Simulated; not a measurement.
# Se6Ni6, PBE: a self-consistent calculation at fixed positions

Program: an electronic-structure code (development build), plane waves with its own PAW datasets. The cell is a known structure type with other elements put in, at an estimated volume. It was generated, and needn't be a real material.

## Input

Lengths are in Å, energies in eV and positions fractional. Keys for the starting density, mixing and convergence are left out.

```yaml
crystal:
  lattice:
    - [3.810466, 0.0, 0.0]
    - [-1.905233, 3.299962, 0.0]
    - [0.0, 0.0, 16.385002]
  atoms:
    - { symbol: Se, position: [0.0, 0.0, 0.0705] }
    - { symbol: Se, position: [0.0, 0.0, 0.5705] }
    - { symbol: Se, position: [0.0, 0.0, 0.4295] }
    - { symbol: Se, position: [0.0, 0.0, 0.9295] }
    - { symbol: Ni, position: [0.3333, 0.6667, 0.1078] }
    - { symbol: Ni, position: [0.6666, 0.3333, 0.6078] }
    - { symbol: Ni, position: [0.3333, 0.6667, 0.3922] }
    - { symbol: Ni, position: [0.6667, 0.3334, 0.8922] }
    - { symbol: Ni, position: [0.3333, 0.6667, 0.75] }
    - { symbol: Ni, position: [0.6666, 0.3333, 0.25] }
    - { symbol: Se, position: [0.3333, 0.6667, 0.25] }
    - { symbol: Se, position: [0.6666, 0.3333, 0.75] }
kpoints:
  mp_grid: { grid: [6, 6, 2], shift: [0.0, 0.0, 0.5] }
magnetization:
  spin_polarized: false
scf:
  occupations: { method: cold, width: 0.0756 }
  lower_state_search: "off"
hamiltonian:
  pseudopotentials: { kind: paw }
  xc: pbe
basis:
  ecutwfc: 420
```

## Result

- Free energy: -67852.7472 eV per cell, -5654.3956 eV per atom (its zero depends on the PAW datasets)
- Energy extrapolated to zero smearing: -67852.7417 eV per cell
- Valence electrons: 204
- k-points at the start of the run: 36
- Spin: not polarised

Electrons near each atom are the smooth valence density's integral over a sphere (radii in Å: Se 1.40, Ni 1.38). The spheres may overlap, only waves up to 11 Å⁻¹ are summed, and the values aren't ionic charges.

| Atom | Electrons |
|---|---|
| Se 1 | 15.33 |
| Se 2 | 15.33 |
| Se 3 | 15.33 |
| Se 4 | 15.33 |
| Ni 5 | 17.94 |
| Ni 6 | 17.94 |
| Ni 7 | 17.94 |
| Ni 8 | 17.94 |
| Ni 9 | 18.01 |
| Ni 10 | 18.01 |
| Se 11 | 15.59 |
| Se 12 | 15.59 |

Long-wave Fourier components of the smooth valence density, as its integral over the cell times exp(-iG·r), in electrons:

| h k l | d, Å | Re | Im |
|---|---|---|---|
| 0 0 2 | 8.193 | -11.7 | 0.00 |
| 0 0 4 | 4.096 | -9.71 | 0.00 |
| 0 1 0 | 3.300 | -8.32 | 0.00 |
| 1 0 0 | 3.300 | -8.34 | -0.01 |
| 1 -1 0 | 3.300 | -8.35 | -0.02 |
| 0 1 1 | 3.235 | 25.8 | 0.00 |
| 0 1 -1 | 3.235 | -25.8 | 0.01 |
| 1 0 1 | 3.235 | -25.8 | 0.00 |
| 1 0 -1 | 3.235 | 25.8 | 0.01 |
| 1 -1 1 | 3.235 | 25.8 | 0.01 |
| 1 -1 -1 | 3.235 | -25.8 | -0.01 |
| 0 1 2 | 3.061 | 46.5 | -0.01 |
| 0 1 -2 | 3.061 | 46.5 | 0.01 |
| 1 0 2 | 3.061 | 46.6 | 0.01 |

This state isn't known to be the ground state.
